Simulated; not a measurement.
# Sr4F4Cl4, PBE: a self-consistent calculation at fixed positions

Program: an electronic-structure code (development build), plane waves with its own PAW datasets. The cell is strained, with displaced atoms. It was generated, and needn't be a real material.

## Input

Lengths are in Å, energies in eV and positions fractional. Keys for the starting density, mixing and convergence are left out.

```yaml
crystal:
  lattice:
    - [4.178618, -0.136389, -6.606858]
    - [-0.068283, 4.144823, 0.040385]
    - [4.117639, -0.000178, 6.570699]
  atoms:
    - { symbol: Sr, position: [0.013866, 0.280374, 0.223406] }
    - { symbol: Sr, position: [0.530393, 0.270048, 0.719887] }
    - { symbol: Sr, position: [0.464168, 0.773722, 0.272723] }
    - { symbol: Sr, position: [0.972495, 0.76675, 0.791824] }
    - { symbol: F, position: [0.334596, 0.256919, 0.364561] }
    - { symbol: F, position: [0.871318, 0.252447, 0.87943] }
    - { symbol: F, position: [0.126632, 0.723596, 0.112273] }
    - { symbol: F, position: [0.654315, 0.742756, 0.643082] }
    - { symbol: Cl, position: [0.308583, 0.273666, 0.935546] }
    - { symbol: Cl, position: [0.799242, 0.204575, 0.428239] }
    - { symbol: Cl, position: [0.190834, 0.756444, 0.567124] }
    - { symbol: Cl, position: [0.706607, 0.78739, 0.050303] }
kpoints:
  mp_grid: { grid: [3, 4, 3], shift: [0.5, 0.5, 0.5] }
magnetization:
  spin_polarized: false
scf:
  occupations: { method: fermi_dirac }
  lower_state_search: "off"
hamiltonian:
  pseudopotentials: { kind: paw }
  xc: pbe
basis:
  ecutwfc: 420
```

## Result

- Free energy: -21754.9321 eV per cell, -1812.9110 eV per atom (its zero depends on the PAW datasets)
- Energy extrapolated to zero smearing: -21754.9321 eV per cell
- Valence electrons: 96
- k-points at the start of the run: 18
- Spin: not polarised

Electrons near each atom are the smooth valence density's integral over a sphere (radii in Å: Sr 1.40, F 0.96, Cl 1.28). The spheres may overlap, only waves up to 11 Å⁻¹ are summed, and the values aren't ionic charges.

| Atom | Electrons |
|---|---|
| Sr 1 | 8.14 |
| Sr 2 | 8.06 |
| Sr 3 | 8.02 |
| Sr 4 | 8.17 |
| F 5 | 6.74 |
| F 6 | 6.76 |
| F 7 | 6.77 |
| F 8 | 6.76 |
| Cl 9 | 6.27 |
| Cl 10 | 6.28 |
| Cl 11 | 6.27 |
| Cl 12 | 6.29 |

Long-wave Fourier components of the smooth valence density, as its integral over the cell times exp(-iG·r), in electrons:

| h k l | d, Å | Re | Im |
|---|---|---|---|
| 1 0 0 | 7.045 | 2.68 | 0.55 |
| 0 0 1 | 6.992 | 2.57 | 0.62 |
| 1 0 -1 | 6.588 | 21.7 | 1.57 |
| 1 0 1 | 4.146 | -1.46 | -0.01 |
| 0 1 0 | 4.143 | -0.05 | 0.08 |
| 2 0 -1 | 3.895 | 0.71 | 0.97 |
| 1 0 -2 | 3.868 | 1.67 | -1.79 |
| 1 -1 0 | 3.633 | 0.08 | 2.71 |
| 0 1 -1 | 3.591 | 0.36 | 1.39 |
| 1 -1 -1 | 3.539 | -12.8 | -3.69 |
| 0 1 1 | 3.538 | -3.15 | 0.63 |
| 2 0 0 | 3.523 | 1.53 | 1.15 |
| 1 1 0 | 3.512 | -1.42 | 3.56 |
| 0 0 2 | 3.496 | -9.11 | 1.38 |

This state isn't known to be the ground state.
